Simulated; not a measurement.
# GeAs2S6K2, r2SCAN: a self-consistent calculation at fixed positions

Program: an electronic-structure code (development build), plane waves with its own PAW datasets. The cell is a known structure type with other elements put in, then strained and with its atoms displaced. It was generated, and needn't be a real material.

## Input

Lengths are in Å, energies in eV and positions fractional. Keys for the starting density, mixing and convergence are left out.

```yaml
crystal:
  lattice:
    - [3.199597, 5.705308, 0.009655]
    - [-3.189614, 5.699544, 0.030179]
    - [-0.022012, 0.024665, 7.571058]
  atoms:
    - { symbol: Ge, position: [0.034555, 0.983739, 0.0042] }
    - { symbol: As, position: [0.279494, 0.362996, 0.086015] }
    - { symbol: As, position: [0.686968, 0.679465, 0.923616] }
    - { symbol: S, position: [0.08813, 0.229299, 0.199514] }
    - { symbol: S, position: [0.732647, 0.10098, 0.195496] }
    - { symbol: S, position: [0.226801, 0.649873, 0.230006] }
    - { symbol: S, position: [0.880274, 0.789642, 0.752768] }
    - { symbol: S, position: [0.334207, 0.8757, 0.770743] }
    - { symbol: S, position: [0.802636, 0.332653, 0.774278] }
    - { symbol: K, position: [0.294271, 0.342704, 0.612839] }
    - { symbol: K, position: [0.64358, 0.685939, 0.38847] }
kpoints:
  mp_grid: { grid: [3, 3, 3], shift: [0.5, 0.5, 0.0] }
magnetization:
  spin_polarized: false
scf:
  occupations: { method: cold, width: 0.1272 }
  lower_state_search: "off"
hamiltonian:
  pseudopotentials: { kind: paw }
  xc: r2scan
basis:
  ecutwfc: 500
```

## Result

- Free energy: -22556.7642 eV per cell, -2050.6149 eV per atom (its zero depends on the PAW datasets)
- Energy extrapolated to zero smearing: -22556.7642 eV per cell
- Valence electrons: 98
- k-points at the start of the run: 14
- Spin: not polarised

Electrons near each atom are the smooth valence density's integral over a sphere (radii in Å: Ge 1.40, As 1.40, S 1.32, K 1.40). The spheres may overlap, only waves up to 11 Å⁻¹ are summed, and the values aren't ionic charges.

| Atom | Electrons |
|---|---|
| Ge 1 | 12.96 |
| As 2 | 14.52 |
| As 3 | 14.25 |
| S 4 | 5.57 |
| S 5 | 5.30 |
| S 6 | 5.54 |
| S 7 | 5.37 |
| S 8 | 5.32 |
| S 9 | 5.30 |
| K 10 | 7.83 |
| K 11 | 7.82 |

Long-wave Fourier components of the smooth valence density, as its integral over the cell times exp(-iG·r), in electrons:

| h k l | d, Å | Re | Im |
|---|---|---|---|
| 0 0 1 | 7.571 | 30.7 | -0.35 |
| 1 1 0 | 5.702 | -7.07 | -2.61 |
| 1 0 0 | 5.578 | 4.82 | -3.34 |
| 0 1 0 | 5.570 | -4.99 | 3.80 |
| 1 1 1 | 4.570 | 12.6 | -3.61 |
| 1 1 -1 | 4.540 | -3.87 | 1.44 |
| 0 1 1 | 4.505 | -2.74 | 1.96 |
| 1 0 -1 | 4.495 | 19.7 | -0.47 |
| 1 0 1 | 4.487 | 1.18 | -2.57 |
| 0 1 -1 | 4.468 | 14.1 | -0.57 |
| 0 0 2 | 3.785 | 4.58 | -4.45 |
| 2 1 0 | 3.270 | 32.8 | 2.09 |
| 1 2 0 | 3.264 | 34.6 | -3.63 |
| 1 -1 0 | 3.195 | 32.9 | 7.56 |

This state isn't known to be the ground state.
